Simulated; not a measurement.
# Zr2Si2O8, PBE: a self-consistent calculation at fixed positions

Program: an electronic-structure code (development build), plane waves with its own PAW datasets. The cell is strained, with displaced atoms. It was generated, and needn't be a real material.

## Input

Lengths are in Å, energies in eV and positions fractional. Keys for the starting density, mixing and convergence are left out.

```yaml
crystal:
  lattice:
    - [-3.314669, 3.365274, 3.045687]
    - [3.302884, -3.366169, 3.033659]
    - [3.204558, 3.256058, -3.046675]
  atoms:
    - { symbol: Zr, position: [0.906899, 0.134899, 0.749217] }
    - { symbol: Zr, position: [0.144531, 0.925641, 0.268509] }
    - { symbol: Si, position: [0.372917, 0.648843, 0.75182] }
    - { symbol: Si, position: [0.657922, 0.386559, 0.287305] }
    - { symbol: O, position: [0.291434, 0.216623, 0.085383] }
    - { symbol: O, position: [0.180316, 0.615309, 0.904373] }
    - { symbol: O, position: [0.658434, 0.20867, 0.461753] }
    - { symbol: O, position: [0.204907, 0.249208, 0.55796] }
    - { symbol: O, position: [0.773914, 0.82134, 0.957238] }
    - { symbol: O, position: [0.785281, 0.716618, 0.418287] }
    - { symbol: O, position: [0.365605, 0.813775, 0.599951] }
    - { symbol: O, position: [0.810311, 0.344462, 0.052693] }
kpoints:
  mp_grid: { grid: [4, 4, 4], shift: [0.0, 0.0, 0.0] }
magnetization:
  spin_polarized: false
scf:
  occupations: { method: fermi_dirac }
  lower_state_search: "off"
hamiltonian:
  pseudopotentials: { kind: paw }
  xc: pbe
basis:
  ecutwfc: 420
```

## Result

- Free energy: -14192.8826 eV per cell, -1182.7402 eV per atom (its zero depends on the PAW datasets)
- Energy extrapolated to zero smearing: -14192.8826 eV per cell
- Valence electrons: 80
- k-points at the start of the run: 36
- Spin: not polarised

Electrons near each atom are the smooth valence density's integral over a sphere (radii in Å: Zr 1.40, Si 1.40, O 0.95). The spheres may overlap, only waves up to 11 Å⁻¹ are summed, and the values aren't ionic charges.

| Atom | Electrons |
|---|---|
| Zr 1 | 10.25 |
| Zr 2 | 10.57 |
| Si 3 | 7.55 |
| Si 4 | 7.57 |
| O 5 | 5.88 |
| O 6 | 5.95 |
| O 7 | 5.93 |
| O 8 | 5.94 |
| O 9 | 5.80 |
| O 10 | 5.98 |
| O 11 | 5.99 |
| O 12 | 5.78 |

Long-wave Fourier components of the smooth valence density, as the integral over the cell of the density times exp(-iG·r), in electrons:

| h k l | d, Å | Re | Im |
|---|---|---|---|
| 1 -1 0 | 4.719 | 1.69 | -0.56 |
| 0 0 1 | 4.563 | -1.29 | 1.21 |
| 0 1 -1 | 4.478 | -5.40 | 1.53 |
| 1 0 0 | 4.476 | 9.26 | -0.85 |
| 1 0 -1 | 4.450 | 5.98 | -0.74 |
| 0 1 0 | 4.433 | 8.75 | -3.75 |
| 1 -1 1 | 3.309 | -20.6 | -2.74 |
| 1 -1 -1 | 3.252 | 20.0 | 6.27 |
| 1 1 -1 | 3.040 | 0.25 | 1.55 |
| 2 -1 0 | 2.685 | 3.17 | 1.08 |
| 1 -2 1 | 2.682 | 0.59 | -2.07 |
| 2 -1 -1 | 2.664 | -0.73 | -0.98 |
| 1 -2 0 | 2.657 | 5.18 | -1.61 |
| 0 1 -2 | 2.627 | 4.35 | -0.03 |

This state isn't known to be the ground state.
